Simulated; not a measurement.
# Ge8Pt4Lu4, PBE: a self-consistent calculation at fixed positions

Program: an electronic-structure code (development build), plane waves with its own PAW datasets. The cell is a known structure type with other elements put in, at an estimated volume. It was generated, and needn't be a real material.

## Input

Lengths are in Å, energies in eV and positions fractional. Keys for the starting density, mixing and convergence are left out.

```yaml
crystal:
  lattice:
    - [0.0, 8.695472, 0.0]
    - [4.28878, 0.0, 0.0]
    - [2.14439, 4.347736, -8.079935]
  atoms:
    - { symbol: Ge, position: [0.42482, 0.42482, 0.15036] }
    - { symbol: Ge, position: [0.57518, 0.57518, 0.84964] }
    - { symbol: Pt, position: [0.60165, 0.35253, 0.29494] }
    - { symbol: Pt, position: [0.10341, 0.35253, 0.29494] }
    - { symbol: Pt, position: [0.39835, 0.64747, 0.70506] }
    - { symbol: Pt, position: [0.89659, 0.64747, 0.70506] }
    - { symbol: Lu, position: [0.20244, 0.20244, 0.59512] }
    - { symbol: Lu, position: [0.79756, 0.79756, 0.40488] }
    - { symbol: Ge, position: [0.07463, 0.57463, 0.85074] }
    - { symbol: Ge, position: [0.92537, 0.42537, 0.14926] }
    - { symbol: Lu, position: [0.23683, 0.0, 0.0] }
    - { symbol: Lu, position: [0.76317, 0.0, 0.0] }
    - { symbol: Ge, position: [0.5486, 0.19925, 0.6015] }
    - { symbol: Ge, position: [0.8499, 0.19925, 0.6015] }
    - { symbol: Ge, position: [0.4514, 0.80075, 0.3985] }
    - { symbol: Ge, position: [0.1501, 0.80075, 0.3985] }
kpoints:
  mp_grid: { grid: [3, 4, 3], shift: [0.0, 0.5, 0.0] }
magnetization:
  spin_polarized: false
scf:
  occupations: { method: fermi_dirac }
  lower_state_search: "off"
hamiltonian:
  pseudopotentials: { kind: paw }
  xc: pbe
basis:
  ecutwfc: 420
```

## Result

- Free energy: -143393.6699 eV per cell, -8962.1044 eV per atom (its zero depends on the PAW datasets)
- Energy extrapolated to zero smearing: -143393.5814 eV per cell
- Valence electrons: 284
- k-points at the start of the run: 12
- Spin: not polarised

Electrons near each atom are the smooth valence density's integral over a sphere (radii in Å: Ge 1.40, Pt 1.40, Lu 1.40). The spheres may overlap, only waves up to 11 Å⁻¹ are summed, and the values aren't ionic charges.

| Atom | Electrons |
|---|---|
| Ge 1 | 13.14 |
| Ge 2 | 13.14 |
| Pt 3 | 17.30 |
| Pt 4 | 17.30 |
| Pt 5 | 17.30 |
| Pt 6 | 17.30 |
| Lu 7 | 22.93 |
| Lu 8 | 22.93 |
| Ge 9 | 13.31 |
| Ge 10 | 13.31 |
| Lu 11 | 22.71 |
| Lu 12 | 22.71 |
| Ge 13 | 13.27 |
| Ge 14 | 13.27 |
| Ge 15 | 13.27 |
| Ge 16 | 13.27 |

Long-wave Fourier components of the smooth valence density, as its integral over the cell times exp(-iG·r), in electrons:

| h k l | d, Å | Re | Im |
|---|---|---|---|
| 0 0 1 | 8.080 | -21.8 | 0.00 |
| 1 0 0 | 7.657 | 7.84 | 0.00 |
| 1 0 1 | 7.657 | 7.84 | 0.00 |
| 1 0 2 | 4.579 | -6.21 | 0.00 |
| 1 0 -1 | 4.579 | -6.21 | 0.00 |
| 2 0 1 | 4.348 | -24.0 | 0.00 |
| 0 1 0 | 4.145 | -7.22 | 0.00 |
| 0 1 1 | 4.145 | -7.22 | 0.00 |
| 0 0 2 | 4.040 | 7.80 | 0.00 |
| 1 1 1 | 3.846 | 16.8 | 0.00 |
| 1 -1 0 | 3.846 | 16.8 | 0.00 |
| 2 0 0 | 3.829 | -18.8 | 0.00 |
| 2 0 2 | 3.829 | -18.8 | 0.00 |
| 1 1 0 | 3.473 | -8.17 | 0.00 |

This state isn't known to be the ground state.
